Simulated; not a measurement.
# BaF6Cr, r2SCAN: a self-consistent calculation at fixed positions

Program: an electronic-structure code (development build), plane waves with its own PAW datasets. The cell matches entry 1525278 of the Crystallography Open Database, at 1.017 times its volume per atom.

## Input

Lengths are in Å, energies in eV and positions fractional. Keys for the starting density, mixing and convergence are left out.

```yaml
crystal:
  lattice:
    - [3.68489649, 2.12747459, 2.39256789]
    - [-3.68489649, 2.12747459, 2.39256789]
    - [0.0, -4.25494917, 2.39256789]
  atoms:
    - { symbol: Ba, position: [0.5, 0.5, 0.5] }
    - { symbol: F, position: [0.26, 0.897, 0.26] }
    - { symbol: F, position: [0.26, 0.26, 0.897] }
    - { symbol: F, position: [0.897, 0.26, 0.26] }
    - { symbol: F, position: [0.74, 0.103, 0.74] }
    - { symbol: F, position: [0.103, 0.74, 0.74] }
    - { symbol: F, position: [0.74, 0.74, 0.103] }
    - { symbol: Cr, position: [0.0, 0.0, 0.0] }
kpoints:
  mp_grid: { grid: [4, 4, 4], shift: [0.5, 0.5, 0.5] }
magnetization:
  spin_polarized: true
scf:
  occupations: { method: fermi_dirac, width: 0.0103 }
hamiltonian:
  pseudopotentials: { kind: paw }
  xc: r2scan
basis:
  ecutwfc: 500
```

## Result

- Free energy: -14215.2232 eV per cell, -1776.9029 eV per atom (its zero depends on the PAW datasets)
- Energy extrapolated to zero smearing: -14215.2232 eV per cell
- Valence electrons: 66
- k-points at the start of the run: 32 (the crystal's symmetry wasn't imposed)
- Spin: collinear
- Total spin moment of the cell: about 2.0 μB

Electrons near each atom are the smooth valence density's integral over a sphere (radii in Å: Ba 1.40, F 0.96, Cr 1.40). The spheres may overlap, only waves up to 11 Å⁻¹ are summed, and the values aren't ionic charges. The spin moments are the program's own, from other spheres that don't overlap.

| Atom | Electrons | Spin moment, μB |
|---|---|---|
| Ba 1 | 7.29 | 0.00 |
| F 2 | 6.74 | 0.00 |
| F 3 | 6.74 | 0.00 |
| F 4 | 6.75 | 0.02 |
| F 5 | 6.74 | 0.00 |
| F 6 | 6.75 | 0.02 |
| F 7 | 6.74 | 0.00 |
| Cr 8 | 15.03 | 1.63 |

Long-wave Fourier components of the smooth valence density, as its integral over the cell times exp(-iG·r), in electrons:

| h k l | d, Å | Re | Im |
|---|---|---|---|
| 0 1 0 | 4.769 | 13.8 | 0.00 |
| 1 0 0 | 4.769 | 13.9 | 0.00 |
| 0 0 1 | 4.769 | 13.8 | 0.00 |
| 1 -1 0 | 3.685 | 11.1 | 0.00 |
| 0 1 -1 | 3.685 | 11.1 | 0.00 |
| 1 0 -1 | 3.685 | 11.1 | 0.00 |
| 0 1 1 | 3.128 | 14.2 | 0.00 |
| 1 0 1 | 3.128 | 14.2 | 0.00 |
| 1 1 0 | 3.128 | 14.2 | 0.00 |
| 1 -1 1 | 2.916 | 15.1 | 0.00 |
| 1 -1 -1 | 2.916 | 15.1 | 0.00 |
| 1 1 -1 | 2.916 | 15.1 | 0.00 |
| 1 1 1 | 2.393 | -19.0 | 0.00 |
| 0 2 0 | 2.385 | -6.47 | 0.00 |

This state isn't known to be the ground state.
